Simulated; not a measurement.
# Sn4S4, r2SCAN: a self-consistent calculation at fixed positions

Program: an electronic-structure code (development build), plane waves with its own PAW datasets. The cell is a known structure type with other elements put in, at an estimated volume. It was generated, and needn't be a real material.

## Input

Lengths are in Å, energies in eV and positions fractional. Keys for the starting density, mixing and convergence are left out.

```yaml
crystal:
  lattice:
    - [11.258176, 0.0, 0.0]
    - [0.0, 3.915093, 0.0]
    - [0.0, 0.0, 4.620476]
  atoms:
    - { symbol: Sn, position: [0.622, 0.25, 0.373] }
    - { symbol: Sn, position: [0.878, 0.75, 0.873] }
    - { symbol: Sn, position: [0.122, 0.25, 0.127] }
    - { symbol: Sn, position: [0.378, 0.75, 0.627] }
    - { symbol: S, position: [0.8491, 0.25, 0.5011] }
    - { symbol: S, position: [0.6509, 0.75, 0.0011] }
    - { symbol: S, position: [0.3491, 0.25, 0.9989] }
    - { symbol: S, position: [0.1509, 0.75, 0.4989] }
kpoints:
  mp_grid: { grid: [2, 5, 4], shift: [0.5, 0.5, 0.5] }
magnetization:
  spin_polarized: false
scf:
  occupations: { method: fermi_dirac, width: 0.0134 }
  lower_state_search: "off"
hamiltonian:
  pseudopotentials: { kind: paw }
  xc: r2scan
basis:
  ecutwfc: 500
```

## Result

- Free energy: -27781.7192 eV per cell, -3472.7149 eV per atom (its zero depends on the PAW datasets)
- Energy extrapolated to zero smearing: -27781.7192 eV per cell
- Valence electrons: 80
- k-points at the start of the run: 6
- Spin: not polarised

Electrons near each atom are the smooth valence density's integral over a sphere (radii in Å: Sn 1.40, S 1.32). The spheres may overlap, only waves up to 11 Å⁻¹ are summed, and the values aren't ionic charges.

| Atom | Electrons |
|---|---|
| Sn 1 | 12.09 |
| Sn 2 | 12.09 |
| Sn 3 | 12.09 |
| Sn 4 | 12.09 |
| S 5 | 5.32 |
| S 6 | 5.32 |
| S 7 | 5.32 |
| S 8 | 5.32 |

Long-wave Fourier components of the smooth valence density, as its integral over the cell times exp(-iG·r), in electrons:

| h k l | d, Å | Re | Im |
|---|---|---|---|
| 2 0 0 | 5.629 | -4.19 | 0.00 |
| 1 0 1 | 4.274 | 11.4 | 0.00 |
| 1 0 -1 | 4.274 | 11.4 | 0.00 |
| 2 0 1 | 3.571 | -26.4 | 0.00 |
| 2 0 -1 | 3.571 | 26.4 | 0.00 |
| 2 1 0 | 3.214 | -23.1 | 0.00 |
| 2 -1 0 | 3.214 | 23.1 | 0.00 |
| 0 1 1 | 2.987 | -22.8 | 0.00 |
| 0 1 -1 | 2.987 | 22.8 | 0.00 |
| 3 0 1 | 2.913 | -4.90 | 0.00 |
| 3 0 -1 | 2.913 | -4.90 | 0.00 |
| 1 1 1 | 2.887 | -23.4 | 0.00 |
| 1 1 -1 | 2.887 | -23.4 | 0.00 |
| 1 -1 1 | 2.887 | 23.4 | 0.00 |

This state isn't known to be the ground state.
